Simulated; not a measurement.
# Be6Ge2N2, PBE: a self-consistent calculation at fixed positions

Program: an electronic-structure code (development build), plane waves with its own PAW datasets. The cell is a known structure type with other elements put in, at an estimated volume. It was generated, and needn't be a real material.

## Input

Lengths are in Å, energies in eV and positions fractional. Keys for the starting density, mixing and convergence are left out.

```yaml
crystal:
  lattice:
    - [4.921553, 0.0, 0.0]
    - [0.0, 4.921553, 0.0]
    - [0.0, 0.0, 3.673539]
  atoms:
    - { symbol: Be, position: [0.2041, 0.7041, 0.0655] }
    - { symbol: Be, position: [0.7041, 0.7959, 0.9345] }
    - { symbol: Be, position: [0.7959, 0.2959, 0.0655] }
    - { symbol: Be, position: [0.2959, 0.2041, 0.9345] }
    - { symbol: Ge, position: [0.0, 0.5, 0.548] }
    - { symbol: Ge, position: [0.5, 0.0, 0.452] }
    - { symbol: Be, position: [0.0, 0.0, 0.5] }
    - { symbol: Be, position: [0.5, 0.5, 0.5] }
    - { symbol: "N", position: [0.0, 0.0, 0.0] }
    - { symbol: "N", position: [0.5, 0.5, 0.0] }
kpoints:
  mp_grid: { grid: [4, 4, 5], shift: [0.0, 0.0, 0.5] }
magnetization:
  spin_polarized: false
scf:
  occupations: { method: fermi_dirac }
  lower_state_search: "off"
hamiltonian:
  pseudopotentials: { kind: paw }
  xc: pbe
basis:
  ecutwfc: 420
```

## Result

- Free energy: -9914.0384 eV per cell, -991.4038 eV per atom (its zero depends on the PAW datasets)
- Energy extrapolated to zero smearing: -9913.9775 eV per cell
- Valence electrons: 50
- k-points at the start of the run: 18
- Spin: not polarised

Electrons near each atom are the smooth valence density's integral over a sphere (radii in Å: Be 1.31, Ge 1.40, N 1.02). The spheres may overlap, only waves up to 11 Å⁻¹ are summed, and the values aren't ionic charges.

| Atom | Electrons |
|---|---|
| Be 1 | 2.74 |
| Be 2 | 2.74 |
| Be 3 | 2.74 |
| Be 4 | 2.74 |
| Ge 5 | 13.47 |
| Ge 6 | 13.47 |
| Be 7 | 2.56 |
| Be 8 | 2.56 |
| N 9 | 5.11 |
| N 10 | 5.11 |

Long-wave Fourier components of the smooth valence density, as its integral over the cell times exp(-iG·r), in electrons:

| h k l | d, Å | Re | Im |
|---|---|---|---|
| 0 0 1 | 3.674 | -11.4 | 0.00 |
| 1 1 0 | 3.480 | -12.2 | 0.00 |
| 1 -1 0 | 3.480 | -12.2 | 0.00 |
| 0 1 1 | 2.944 | 0.00 | -5.42 |
| 0 1 -1 | 2.944 | 0.00 | 5.42 |
| 1 0 1 | 2.944 | 0.00 | 5.42 |
| 1 0 -1 | 2.944 | 0.00 | -5.42 |
| 1 1 1 | 2.526 | 21.8 | -0.58 |
| 1 1 -1 | 2.526 | 21.8 | 0.58 |
| 1 -1 1 | 2.526 | 21.8 | 0.58 |
| 1 -1 -1 | 2.526 | 21.8 | -0.58 |
| 0 2 0 | 2.461 | 22.5 | 0.00 |
| 2 0 0 | 2.461 | 22.5 | 0.00 |
| 1 2 0 | 2.201 | -0.41 | 0.00 |

This state isn't known to be the ground state.
